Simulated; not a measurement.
# Na4O7Ga4, PBE: a self-consistent calculation at fixed positions

Program: an electronic-structure code (development build), plane waves with its own PAW datasets. The cell is a crystal's, with a point defect. It was generated, and needn't be a real material.

## Input

Lengths are in Å, energies in eV and positions fractional. Keys for the starting density, mixing and convergence are left out.

```yaml
crystal:
  lattice:
    - [5.508064, -0.017684, -0.116449]
    - [-0.023178, 6.911872, 0.025441]
    - [-0.112213, 0.018705, 5.335265]
  atoms:
    - { symbol: Na, position: [0.584025, 0.890364, 0.996969] }
    - { symbol: Na, position: [0.477296, 0.112993, 0.540937] }
    - { symbol: Na, position: [0.925047, 0.382684, 0.497672] }
    - { symbol: Na, position: [0.036307, 0.617204, 0.998025] }
    - { symbol: O, position: [0.40016, 0.185625, 0.036772] }
    - { symbol: O, position: [0.613291, 0.809334, 0.565625] }
    - { symbol: O, position: [0.115377, 0.638774, 0.573095] }
    - { symbol: O, position: [0.864996, 0.333099, 0.078815] }
    - { symbol: O, position: [0.996629, 0.931106, 0.169804] }
    - { symbol: O, position: [0.022418, 0.108313, 0.662701] }
    - { symbol: O, position: [0.527863, 0.397366, 0.630216] }
    - { symbol: Ga, position: [0.022914, 0.134194, 0.962964] }
    - { symbol: Ga, position: [0.922767, 0.905539, 0.519227] }
    - { symbol: Ga, position: [0.48397, 0.62995, 0.514608] }
    - { symbol: Ga, position: [0.51974, 0.393756, 0.013632] }
kpoints:
  mp_grid: { grid: [3, 3, 4], shift: [0.0, 0.0, 0.0] }
magnetization:
  spin_polarized: true
scf:
  occupations: { method: fermi_dirac }
hamiltonian:
  pseudopotentials: { kind: paw }
  xc: pbe
total_charge: 1
basis:
  ecutwfc: 420
```

## Result

- Free energy: -25056.4968 eV per cell, -1670.4331 eV per atom (its zero depends on the PAW datasets)
- Energy extrapolated to zero smearing: -25056.4541 eV per cell
- Valence electrons: 129
- k-points at the start of the run: 19
- Spin: collinear, with every site's spin moment under 0.01 μB

Electrons near each atom are the smooth valence density's integral over a sphere (radii in Å: Na 1.40, O 0.95, Ga 1.40). The spheres may overlap, only waves up to 11 Å⁻¹ are summed, and the values aren't ionic charges.

| Atom | Electrons |
|---|---|
| Na 1 | 8.32 |
| Na 2 | 8.48 |
| Na 3 | 8.65 |
| Na 4 | 8.41 |
| O 5 | 5.83 |
| O 6 | 6.10 |
| O 7 | 5.57 |
| O 8 | 5.75 |
| O 9 | 5.71 |
| O 10 | 5.99 |
| O 11 | 5.73 |
| Ga 12 | 14.08 |
| Ga 13 | 13.28 |
| Ga 14 | 14.51 |
| Ga 15 | 13.32 |

Long-wave Fourier components of the smooth valence density, as its integral over the cell times exp(-iG·r), in electrons:

| h k l | d, Å | Re | Im |
|---|---|---|---|
| 0 1 0 | 6.912 | 3.41 | -6.40 |
| 1 0 0 | 5.504 | 3.75 | 9.64 |
| 0 0 1 | 5.332 | -3.75 | 10.8 |
| 1 -1 0 | 4.319 | 16.2 | 2.80 |
| 1 1 0 | 4.293 | 12.6 | 2.46 |
| 0 1 1 | 4.236 | 2.43 | -19.4 |
| 0 1 -1 | 4.207 | 0.65 | -20.1 |
| 1 0 -1 | 3.913 | 2.87 | -0.71 |
| 1 0 1 | 3.752 | 6.03 | -6.78 |
| 0 2 0 | 3.456 | 3.19 | 1.96 |
| 1 -1 -1 | 3.419 | 3.39 | -12.3 |
| 1 1 -1 | 3.391 | -3.66 | -0.62 |
| 1 1 1 | 3.298 | -1.29 | 0.90 |
| 1 -1 1 | 3.296 | -5.88 | -3.83 |

This state isn't known to be the ground state.
